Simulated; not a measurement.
# NaPt4Ga3, a composed functional: a self-consistent calculation at fixed positions

Program: an electronic-structure code (development build), plane waves with its own PAW datasets. The cell is a known structure type with other elements put in, then strained and with its atoms displaced. It was generated, and needn't be a real material.

## Input

Lengths are in Å, energies in eV and positions fractional. Keys for the starting density, mixing and convergence are left out.

```yaml
crystal:
  lattice:
    - [2.054507, 3.557585, -0.02009]
    - [-2.0267, 3.541531, -0.073312]
    - [0.130549, -2.508039, 10.59712]
  atoms:
    - { symbol: Na, position: [0.475578, 0.539205, 0.523186] }
    - { symbol: Pt, position: [0.13457, 0.043017, 0.248499] }
    - { symbol: Pt, position: [0.871077, 0.880198, 0.724816] }
    - { symbol: Pt, position: [0.306079, 0.267073, 0.877991] }
    - { symbol: Pt, position: [0.615857, 0.770655, 0.079369] }
    - { symbol: Ga, position: [0.24489, 0.221321, 0.672994] }
    - { symbol: Ga, position: [0.804611, 0.796398, 0.316735] }
    - { symbol: Ga, position: [0.961273, 0.969271, 0.984601] }
kpoints:
  mp_grid: { grid: [3, 3, 1], shift: [0, 0, 0] }
magnetization:
  spin_polarized: false
scf:
  occupations: { method: fermi_dirac }
hamiltonian:
  pseudopotentials: { kind: paw }
  xc:
    exchange: pbe
    correlation: pbe
    exx: { coeff: 0.38, omega: 0.164 }
basis:
  ecutwfc: 420
```

## Result

The hybrid ran on the mesh above. Its free energy and density were then corrected to a 5×5×2 mesh, by adding the change that a PBE run showed between the two meshes.

- Free energy: -62945.0149 eV per cell, -7868.1269 eV per atom (its zero depends on the PAW datasets)
- Valence electrons: 120
- k-points at the start of the run: 5
- Spin: not polarised

Electrons near each atom are the smooth valence density's integral over a sphere (radii in Å: Na 1.40, Pt 1.40, Ga 1.40). The spheres may overlap, only waves up to 11 Å⁻¹ are summed, and the values aren't ionic charges.

| Atom | Electrons |
|---|---|
| Na 1 | 8.36 |
| Pt 2 | 17.10 |
| Pt 3 | 17.23 |
| Pt 4 | 17.22 |
| Pt 5 | 17.10 |
| Ga 6 | 12.91 |
| Ga 7 | 12.21 |
| Ga 8 | 12.32 |

Long-wave Fourier components of the smooth valence density, as its integral over the cell times exp(-iG·r), in electrons:

| h k l | d, Å | Re | Im |
|---|---|---|---|
| 0 0 1 | 10.560 | 18.0 | 5.62 |
| 0 0 2 | 5.280 | -16.2 | -3.65 |
| 1 1 -1 | 3.537 | 17.6 | 6.25 |
| 1 0 0 | 3.532 | 9.23 | -3.01 |
| 0 0 3 | 3.520 | 20.2 | 5.91 |
| 0 1 0 | 3.489 | 28.4 | 8.46 |
| 0 1 -1 | 3.467 | -5.81 | 7.16 |
| 1 0 -1 | 3.457 | -8.37 | 2.74 |
| 1 1 0 | 3.443 | -16.3 | 5.85 |
| 1 1 -2 | 3.271 | 29.6 | -2.42 |
| 1 0 1 | 3.251 | 13.0 | 0.39 |
| 0 1 1 | 3.178 | 31.2 | -4.19 |
| 0 1 -2 | 3.128 | -27.2 | 4.93 |
| 1 0 -2 | 3.084 | -23.6 | -1.35 |

This state isn't known to be the ground state.
